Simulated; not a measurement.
# In2Ni4S8Cl2, PBE: a self-consistent calculation at fixed positions

Program: an electronic-structure code (development build), plane waves with its own PAW datasets. The cell is a slab in vacuum. It was generated, and needn't be a real material.

## Input

Lengths are in Å, energies in eV and positions fractional. Keys for the starting density, mixing and convergence are left out.

```yaml
crystal:
  lattice:
    - [9.561822, 0.0, 0.0]
    - [-0.693599, -3.684071, 0.0]
    - [0.0, 0.0, 25.92626072]
  atoms:
    - { symbol: In, position: [0.587111, 0.348946, 0.54494709] }
    - { symbol: In, position: [0.880338, 0.964148, 0.49238379] }
    - { symbol: Ni, position: [0.271702, 0.733496, 0.62435213] }
    - { symbol: Ni, position: [0.181056, 0.62605, 0.41554468] }
    - { symbol: Ni, position: [0.627723, 0.828515, 0.37366631] }
    - { symbol: Ni, position: [0.836761, 0.451649, 0.67214709] }
    - { symbol: S, position: [0.420319, 0.249928, 0.39183731] }
    - { symbol: S, position: [0.049257, 0.084859, 0.65659515] }
    - { symbol: S, position: [0.792403, 0.40398, 0.34696953] }
    - { symbol: S, position: [0.15195, 0.576431, 0.32785291] }
    - { symbol: S, position: [0.440737, 0.268028, 0.63029757] }
    - { symbol: S, position: [0.003856, 0.024073, 0.41720597] }
    - { symbol: Cl, position: [0.410941, 0.702759, 0.51608964] }
    - { symbol: Cl, position: [0.040263, 0.591393, 0.53437447] }
    - { symbol: S, position: [0.733535, 0.389553, 0.46867338] }
    - { symbol: S, position: [0.743798, 0.94274, 0.57240584] }
kpoints:
  mp_grid: { grid: [2, 5, 1], shift: [0.0, 0.0, 0.0] }
magnetization:
  spin_polarized: false
scf:
  occupations: { method: fermi_dirac }
  lower_state_search: "off"
hamiltonian:
  pseudopotentials: { kind: paw }
  xc: pbe
efield:
  axis: 3
  dipole_correction: true
basis:
  ecutwfc: 420
```

## Result

- Free energy: -43922.1803 eV per cell, -2745.1363 eV per atom (its zero depends on the PAW datasets)
- Energy extrapolated to zero smearing: -43921.7484 eV per cell
- Valence electrons: 160
- k-points at the start of the run: 6
- Spin: not polarised

Electrons near each atom are the smooth valence density's integral over a sphere (radii in Å: In 1.40, Ni 1.38, S 1.32, Cl 1.28). The spheres may overlap, only waves up to 11 Å⁻¹ are summed, and the values aren't ionic charges.

| Atom | Electrons |
|---|---|
| In 1 | 11.61 |
| In 2 | 11.83 |
| Ni 3 | 16.96 |
| Ni 4 | 17.10 |
| Ni 5 | 16.94 |
| Ni 6 | 16.77 |
| S 7 | 4.90 |
| S 8 | 4.91 |
| S 9 | 4.91 |
| S 10 | 4.86 |
| S 11 | 5.14 |
| S 12 | 5.25 |
| Cl 13 | 6.21 |
| Cl 14 | 6.21 |
| S 15 | 5.47 |
| S 16 | 5.39 |

Long-wave Fourier components of the smooth valence density, as its integral over the cell times exp(-iG·r), in electrons:

| h k l | d, Å | Re | Im |
|---|---|---|---|
| 0 0 1 | 25.926 | -122 | 5.67 |
| 0 0 2 | 12.963 | 39.5 | -1.60 |
| 1 0 0 | 9.397 | 5.81 | 9.04 |
| 1 0 1 | 8.834 | -2.36 | -0.14 |
| 1 0 -1 | 8.834 | -1.52 | -11.5 |
| 0 0 3 | 8.642 | 28.0 | -9.74 |
| 1 0 2 | 7.608 | -5.89 | -0.60 |
| 1 0 -2 | 7.608 | -1.33 | 3.25 |
| 0 0 4 | 6.482 | -42.1 | 15.3 |
| 1 0 3 | 6.361 | 4.46 | -15.6 |
| 1 0 -3 | 6.361 | -2.73 | 6.16 |
| 1 0 4 | 5.335 | 14.0 | 40.2 |
| 1 0 -4 | 5.335 | 5.92 | -5.40 |
| 0 0 5 | 5.185 | 14.2 | -5.36 |

This state isn't known to be the ground state.
